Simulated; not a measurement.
# ErSi2Ir3, PBE: a self-consistent calculation at fixed positions

Program: an electronic-structure code (development build), plane waves with its own PAW datasets. The cell is a known structure type with other elements put in, then strained and with its atoms displaced. It was generated, and needn't be a real material.

## Input

Lengths are in Å, energies in eV and positions fractional. Keys for the starting density, mixing and convergence are left out.

```yaml
crystal:
  lattice:
    - [2.742741, 4.748383, -0.000796]
    - [-2.740709, 4.747209, -0.000322]
    - [-0.000287, -0.00039, 3.312706]
  atoms:
    - { symbol: Er, position: [0.065588, 0.991719, 0.066038] }
    - { symbol: Si, position: [0.347775, 0.353653, 0.007511] }
    - { symbol: Si, position: [0.670638, 0.740246, 0.942612] }
    - { symbol: Ir, position: [0.507759, 0.535631, 0.468822] }
    - { symbol: Ir, position: [0.481203, 0.021101, 0.514788] }
    - { symbol: Ir, position: [0.0099, 0.521342, 0.5375] }
kpoints:
  mp_grid: { grid: [4, 4, 5], shift: [0.0, 0.0, 0.0] }
magnetization:
  spin_polarized: false
scf:
  occupations: { method: fermi_dirac }
  lower_state_search: "off"
hamiltonian:
  pseudopotentials: { kind: paw }
  xc: pbe
basis:
  ecutwfc: 420
```

## Result

- Free energy: -49164.4422 eV per cell, -8194.0737 eV per atom (its zero depends on the PAW datasets)
- Energy extrapolated to zero smearing: -49164.1416 eV per cell
- Valence electrons: 81
- k-points at the start of the run: 42
- Spin: not polarised

Electrons near each atom are the smooth valence density's integral over a sphere (radii in Å: Er 1.40, Si 1.40, Ir 1.40). The spheres may overlap, only waves up to 11 Å⁻¹ are summed, and the values aren't ionic charges.

| Atom | Electrons |
|---|---|
| Er 1 | 20.18 |
| Si 2 | 4.95 |
| Si 3 | 5.66 |
| Ir 4 | 16.56 |
| Ir 5 | 17.00 |
| Ir 6 | 16.67 |

Long-wave Fourier components of the smooth valence density, as its integral over the cell times exp(-iG·r), in electrons:

| h k l | d, Å | Re | Im |
|---|---|---|---|
| 1 0 0 | 4.749 | 0.61 | -8.96 |
| 1 1 0 | 4.748 | 0.43 | -6.23 |
| 0 1 0 | 4.748 | 3.29 | 4.51 |
| 0 0 1 | 3.313 | -15.3 | -4.29 |
| 2 1 0 | 2.742 | 2.83 | -4.10 |
| 1 -1 0 | 2.742 | 4.64 | -7.05 |
| 1 2 0 | 2.741 | 5.71 | -2.42 |
| 1 0 -1 | 2.717 | 21.7 | -1.71 |
| 1 1 -1 | 2.717 | 22.4 | 6.62 |
| 0 1 1 | 2.717 | 20.3 | -6.21 |
| 1 0 1 | 2.717 | 17.3 | -5.95 |
| 0 1 -1 | 2.717 | 20.1 | 3.82 |
| 1 1 1 | 2.716 | 17.1 | -13.6 |
| 2 0 0 | 2.375 | 30.2 | -8.79 |

This state isn't known to be the ground state.
